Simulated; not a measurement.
# Ge2Se4Sn, a composed functional: a self-consistent calculation at fixed positions

Program: an electronic-structure code (development build), plane waves with its own PAW datasets. The cell is a known structure type with other elements put in, at an estimated volume. It was generated, and needn't be a real material.

## Input

Lengths are in Å, energies in eV and positions fractional. Keys for the starting density, mixing and convergence are left out.

```yaml
crystal:
  lattice:
    - [3.973947, 0.0, 0.0]
    - [-1.986973, 3.441539, 0.0]
    - [-1.986973, 1.14718, 12.816209]
  atoms:
    - { symbol: Ge, position: [0.432, 0.568, 0.296] }
    - { symbol: Ge, position: [0.568, 0.432, 0.704] }
    - { symbol: Se, position: [0.146, 0.854, 0.438] }
    - { symbol: Se, position: [0.854, 0.146, 0.562] }
    - { symbol: Sn, position: [0.0, 0.0, 0.0] }
    - { symbol: Se, position: [0.284, 0.716, 0.852] }
    - { symbol: Se, position: [0.716, 0.284, 0.148] }
kpoints:
  mp_grid: { grid: [5, 5, 2], shift: [0.0, 0.0, 0.0] }
magnetization:
  spin_polarized: false
scf:
  occupations: { method: fermi_dirac }
  lower_state_search: "off"
hamiltonian:
  pseudopotentials: { kind: paw }
  xc: { exchange: { rpbe: 0.77, b88: 0.23 }, correlation: lda }
basis:
  ecutwfc: 420
```

## Result

- Free energy: -36825.6790 eV per cell, -5260.8113 eV per atom (its zero depends on the PAW datasets)
- Energy extrapolated to zero smearing: -36825.5953 eV per cell
- Valence electrons: 106
- k-points at the start of the run: 18
- Spin: not polarised

Electrons near each atom are the smooth valence density's integral over a sphere (radii in Å: Ge 1.40, Se 1.40, Sn 1.40). The spheres may overlap, only waves up to 11 Å⁻¹ are summed, and the values aren't ionic charges.

| Atom | Electrons |
|---|---|
| Ge 1 | 12.41 |
| Ge 2 | 12.41 |
| Se 3 | 14.83 |
| Se 4 | 14.83 |
| Sn 5 | 12.07 |
| Se 6 | 14.95 |
| Se 7 | 14.95 |

Long-wave Fourier components of the smooth valence density, as its integral over the cell times exp(-iG·r), in electrons:

| h k l | d, Å | Re | Im |
|---|---|---|---|
| 0 0 1 | 12.816 | -4.51 | 0.00 |
| 0 0 2 | 6.408 | 3.29 | 0.00 |
| 0 0 3 | 4.272 | -7.15 | 0.00 |
| 0 1 0 | 3.428 | -0.40 | 0.00 |
| 1 0 0 | 3.428 | -0.40 | 0.00 |
| 1 -1 -1 | 3.428 | -0.40 | 0.00 |
| 1 -1 0 | 3.388 | -5.07 | 0.00 |
| 0 1 1 | 3.388 | -5.07 | 0.00 |
| 1 0 -1 | 3.388 | -5.07 | 0.00 |
| 0 1 -1 | 3.240 | 1.19 | 0.00 |
| 1 -1 -2 | 3.240 | 1.19 | 0.00 |
| 1 0 1 | 3.240 | 1.19 | 0.00 |
| 0 0 4 | 3.204 | -2.45 | 0.00 |
| 0 1 2 | 3.141 | -3.58 | 0.00 |

This state isn't known to be the ground state.
